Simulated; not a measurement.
# Mn2Ce2S4Cl2, LDA: a self-consistent calculation at fixed positions

Program: an electronic-structure code (development build), plane waves with its own PAW datasets. The cell is a known structure type with other elements put in, at an estimated volume. It was generated, and needn't be a real material.

## Input

Lengths are in Å, energies in eV and positions fractional. Keys for the starting density, mixing and convergence are left out.

```yaml
crystal:
  lattice:
    - [0.0, 3.860592, 0.0]
    - [6.350443, -1.930296, 0.0]
    - [0.167701, 0.0, -9.607661]
  atoms:
    - { symbol: Mn, position: [0.0, 0.0, 0.5] }
    - { symbol: Ce, position: [0.291, 0.582, 0.8094] }
    - { symbol: Ce, position: [0.709, 0.418, 0.1906] }
    - { symbol: S, position: [0.924, 0.848, 0.757] }
    - { symbol: S, position: [0.076, 0.152, 0.243] }
    - { symbol: Cl, position: [0.366, 0.732, 0.4299] }
    - { symbol: Cl, position: [0.634, 0.268, 0.5701] }
    - { symbol: S, position: [0.36, 0.72, 0.04884] }
    - { symbol: S, position: [0.64, 0.28, 0.95116] }
    - { symbol: Mn, position: [0.0, 0.0, 0.0] }
kpoints:
  mp_grid: { grid: [5, 3, 2], shift: [0.0, 0.5, 0.0] }
magnetization:
  spin_polarized: false
scf:
  occupations: { method: fermi_dirac }
  lower_state_search: "off"
hamiltonian:
  pseudopotentials: { kind: paw }
  xc: lda
basis:
  ecutwfc: 420
```

## Result

- Free energy: -26050.8676 eV per cell, -2605.0868 eV per atom (its zero depends on the PAW datasets)
- Energy extrapolated to zero smearing: -26050.4385 eV per cell
- Valence electrons: 92
- k-points at the start of the run: 16
- Spin: not polarised

Electrons near each atom are the smooth valence density's integral over a sphere (radii in Å: Mn 1.40, Ce 1.40, S 1.32, Cl 1.28). The spheres may overlap, only waves up to 11 Å⁻¹ are summed, and the values aren't ionic charges.

| Atom | Electrons |
|---|---|
| Mn 1 | 13.91 |
| Ce 2 | 9.46 |
| Ce 3 | 9.46 |
| S 4 | 5.39 |
| S 5 | 5.39 |
| Cl 6 | 6.10 |
| Cl 7 | 6.10 |
| S 8 | 5.38 |
| S 9 | 5.38 |
| Mn 10 | 14.10 |

Long-wave Fourier components of the smooth valence density, as its integral over the cell times exp(-iG·r), in electrons:

| h k l | d, Å | Re | Im |
|---|---|---|---|
| 0 0 1 | 9.608 | 7.07 | 0.00 |
| 0 1 0 | 6.349 | 13.6 | 0.00 |
| 0 1 1 | 5.340 | -13.6 | 0.00 |
| 0 1 -1 | 5.255 | 2.23 | 0.00 |
| 0 0 2 | 4.804 | 19.2 | 0.00 |
| 0 1 2 | 3.864 | 17.6 | 0.00 |
| 0 1 -2 | 3.799 | 33.0 | 0.00 |
| 1 0 0 | 3.694 | 15.7 | 0.00 |
| 1 -1 0 | 3.694 | 15.7 | 0.00 |
| 1 0 1 | 3.454 | 3.18 | 0.00 |
| 1 -1 -1 | 3.454 | 3.18 | 0.00 |
| 1 0 -1 | 3.442 | -2.62 | 0.00 |
| 1 -1 1 | 3.442 | -2.62 | 0.00 |
| 0 0 3 | 3.203 | -8.45 | 0.00 |

This state isn't known to be the ground state.
